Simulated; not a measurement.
# VF3K, HSE06: a self-consistent calculation at fixed positions

Program: an electronic-structure code (development build), plane waves with its own PAW datasets. The cell matches entry 4344527 of the Crystallography Open Database, at 1.041 times its volume per atom.

## Input

Lengths are in Å, energies in eV and positions fractional. Keys for the starting density, mixing and convergence are left out.

```yaml
crystal:
  lattice:
    - [4.186671, 0.0, 0.0]
    - [0.0, 4.186671, 0.0]
    - [0.0, 0.0, 4.186671]
  atoms:
    - { symbol: V, position: [0.5, 0.5, 0.5], spin: 2.0 }
    - { symbol: F, position: [0.5, 0.5, 0.0] }
    - { symbol: F, position: [0.0, 0.5, 0.5] }
    - { symbol: F, position: [0.5, 0.0, 0.5] }
    - { symbol: K, position: [0.0, 0.0, 0.0] }
kpoints:
  mp_grid: { grid: [4, 4, 4], shift: [0, 0, 0] }
magnetization:
  spin_polarized: true
scf:
  occupations: { method: fermi_dirac }
hamiltonian:
  pseudopotentials: { kind: paw }
  xc: hse06
basis:
  ecutwfc: 420
```

## Result

- Free energy: -6880.9739 eV per cell, -1376.1948 eV per atom (its zero depends on the PAW datasets)
- Energy extrapolated to zero smearing: -6880.9739 eV per cell
- Valence electrons: 43
- k-points at the start of the run: 10
- Spin: collinear
- Total spin moment of the cell: about 3.0 μB

Electrons near each atom are the smooth valence density's integral over a sphere (radii in Å: V 1.40, F 0.96, K 1.40). The spheres may overlap, only waves up to 11 Å⁻¹ are summed, and the values aren't ionic charges. The spin moments are the program's own, from other spheres that don't overlap.

| Atom | Electrons | Spin moment, μB |
|---|---|---|
| V 1 | 12.19 | 2.29 |
| F 2 | 6.77 | 0.03 |
| F 3 | 6.77 | 0.03 |
| F 4 | 6.77 | 0.03 |
| K 5 | 7.81 | 0.00 |

Long-wave Fourier components of the smooth valence density, as its integral over the cell times exp(-iG·r), in electrons:

| h k l | d, Å | Re | Im |
|---|---|---|---|
| 0 0 1 | 4.187 | -9.90 | 0.00 |
| 0 1 0 | 4.187 | -9.90 | 0.00 |
| 1 0 0 | 4.187 | -9.90 | 0.00 |
| 0 1 1 | 2.960 | 7.78 | 0.00 |
| 0 1 -1 | 2.960 | 7.78 | 0.00 |
| 1 0 1 | 2.960 | 7.78 | 0.00 |
| 1 0 -1 | 2.960 | 7.78 | 0.00 |
| 1 1 0 | 2.960 | 7.78 | 0.00 |
| 1 -1 0 | 2.960 | 7.78 | 0.00 |
| 1 1 1 | 2.417 | 11.3 | 0.00 |
| 1 1 -1 | 2.417 | 11.3 | 0.00 |
| 1 -1 1 | 2.417 | 11.3 | 0.00 |
| 1 -1 -1 | 2.417 | 11.3 | 0.00 |
| 0 0 2 | 2.093 | 22.0 | 0.00 |

This state isn't known to be the ground state. A hybrid can settle in a wrong state on a partly filled d or f shell, so these values are doubtful.
